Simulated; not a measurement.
# MgRh6As4, PBE: a self-consistent calculation at fixed positions

Program: an electronic-structure code (development build), plane waves with its own PAW datasets. The cell is a slab in vacuum. It was generated, and needn't be a real material.

## Input

Lengths are in Å, energies in eV and positions fractional. Keys for the starting density, mixing and convergence are left out.

```yaml
crystal:
  lattice:
    - [7.181287, 0.0, 0.0]
    - [3.222765, -6.13078, 0.0]
    - [0.0, 0.0, 15.795247]
  atoms:
    - { symbol: Mg, position: [0.987284, 0.999151, 0.171479] }
    - { symbol: Rh, position: [0.928007, 0.544727, 0.171013] }
    - { symbol: Rh, position: [0.494427, 0.968035, 0.167076] }
    - { symbol: Rh, position: [0.465998, 0.585782, 0.17668] }
    - { symbol: Rh, position: [0.613823, 0.187064, 0.048418] }
    - { symbol: Rh, position: [0.139478, 0.651836, 0.077391] }
    - { symbol: Rh, position: [0.15933, 0.236293, 0.044825] }
    - { symbol: As, position: [0.354226, 0.318174, 0.184939] }
    - { symbol: As, position: [0.390534, 0.758452, 0.054962] }
    - { symbol: As, position: [0.768048, 0.375333, 0.042686] }
    - { symbol: As, position: [0.795941, 0.823105, 0.067026] }
kpoints:
  mp_grid: { grid: [3, 3, 1], shift: [0.0, 0.0, 0.0] }
magnetization:
  spin_polarized: false
scf:
  occupations: { method: fermi_dirac, width: 0.1306 }
  lower_state_search: "off"
hamiltonian:
  pseudopotentials: { kind: paw }
  xc: pbe
basis:
  ecutwfc: 420
```

## Result

- Free energy: -59760.1052 eV per cell, -5432.7368 eV per atom (its zero depends on the PAW datasets)
- Energy extrapolated to zero smearing: -59759.8525 eV per cell
- Valence electrons: 172
- k-points at the start of the run: 5
- Spin: not polarised

Electrons near each atom are the smooth valence density's integral over a sphere (radii in Å: Mg 1.40, Rh 1.40, As 1.40). The spheres may overlap, only waves up to 11 Å⁻¹ are summed, and the values aren't ionic charges.

| Atom | Electrons |
|---|---|
| Mg 1 | 8.75 |
| Rh 2 | 16.18 |
| Rh 3 | 16.42 |
| Rh 4 | 16.43 |
| Rh 5 | 16.64 |
| Rh 6 | 16.70 |
| Rh 7 | 16.00 |
| As 8 | 14.45 |
| As 9 | 14.45 |
| As 10 | 14.46 |
| As 11 | 14.70 |

Long-wave Fourier components of the smooth valence density, as its integral over the cell times exp(-iG·r), in electrons:

| h k l | d, Å | Re | Im |
|---|---|---|---|
| 0 0 1 | 15.795 | 122 | -98.6 |
| 0 0 2 | 7.898 | 26.6 | -114 |
| 1 0 0 | 6.356 | -14.3 | -3.87 |
| 0 1 0 | 6.131 | -13.9 | 2.22 |
| 1 1 0 | 6.033 | -9.64 | 9.20 |
| 1 0 1 | 5.897 | -12.5 | 13.3 |
| 1 0 -1 | 5.897 | 0.90 | -11.1 |
| 0 1 1 | 5.715 | -0.77 | 10.2 |
| 0 1 -1 | 5.715 | -13.5 | -10.7 |
| 1 1 1 | 5.636 | 4.38 | 15.7 |
| 1 1 -1 | 5.636 | -10.7 | -4.48 |
| 0 0 3 | 5.265 | -24.5 | -60.4 |
| 1 0 2 | 4.952 | 4.14 | 17.8 |
| 1 0 -2 | 4.952 | 12.4 | 0.87 |

This state isn't known to be the ground state.
